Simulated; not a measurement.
# Sr4Br2, PBE with spin-orbit coupling: a self-consistent calculation at fixed positions

Program: an electronic-structure code (development build), plane waves with its own PAW datasets. The cell is a known structure type with other elements put in, at an estimated volume. It was generated, and needn't be a real material.

## Input

Lengths are in Å, energies in eV and positions fractional. Keys for the starting density, mixing and convergence are left out.

```yaml
crystal:
  lattice:
    - [0.0, 5.198387, 0.0]
    - [5.198387, 0.0, 0.0]
    - [2.599193, 2.599193, -8.79571]
  atoms:
    - { symbol: Sr, position: [0.5, 0.0, 0.0] }
    - { symbol: Sr, position: [0.0, 0.5, 0.0] }
    - { symbol: Sr, position: [0.325, 0.325, 0.35] }
    - { symbol: Sr, position: [0.675, 0.675, 0.65] }
    - { symbol: Br, position: [0.136, 0.136, 0.728] }
    - { symbol: Br, position: [0.864, 0.864, 0.272] }
kpoints:
  mp_grid: { grid: [4, 4, 2], shift: [0.0, 0.0, 0.0] }
magnetization:
  noncollinear: true
  spin_orbit: true
scf:
  occupations: { method: fermi_dirac }
hamiltonian:
  pseudopotentials: { kind: paw_fr }
  xc: pbe
basis:
  ecutwfc: 420
```

## Result

- Free energy: -19750.1543 eV per cell, -3291.6924 eV per atom (its zero depends on the PAW datasets)
- Energy extrapolated to zero smearing: -19750.0371 eV per cell
- Valence electrons: 54
- k-points at the start of the run: 14
- Spin: spinor wavefunctions, with every site's spin moment under 0.01 μB

Electrons near each atom are the smooth valence density's integral over a sphere (radii in Å: Sr 1.40, Br 1.40). The spheres may overlap, only waves up to 11 Å⁻¹ are summed, and the values aren't ionic charges.

| Atom | Electrons |
|---|---|
| Sr 1 | 8.04 |
| Sr 2 | 8.04 |
| Sr 3 | 7.96 |
| Sr 4 | 7.96 |
| Br 5 | 6.03 |
| Br 6 | 6.03 |

Long-wave Fourier components of the smooth valence density, as its integral over the cell times exp(-iG·r), in electrons:

| h k l | d, Å | Re | Im |
|---|---|---|---|
| 0 0 1 | 8.796 | 5.66 | 0.00 |
| 0 1 0 | 4.985 | 0.05 | 0.00 |
| 0 1 1 | 4.985 | 0.06 | 0.00 |
| 1 0 0 | 4.985 | 0.05 | 0.00 |
| 1 0 1 | 4.985 | 0.06 | 0.00 |
| 0 0 2 | 4.398 | 0.26 | 0.00 |
| 0 1 2 | 3.890 | 4.51 | 0.00 |
| 1 0 2 | 3.890 | 4.51 | 0.00 |
| 0 1 -1 | 3.890 | 4.52 | 0.00 |
| 1 0 -1 | 3.890 | 4.52 | 0.00 |
| 1 1 1 | 3.676 | 7.90 | 0.00 |
| 1 -1 0 | 3.676 | 7.90 | 0.00 |
| 1 1 2 | 3.392 | -17.4 | 0.00 |
| 1 1 0 | 3.392 | -17.4 | 0.00 |

This state isn't known to be the ground state.
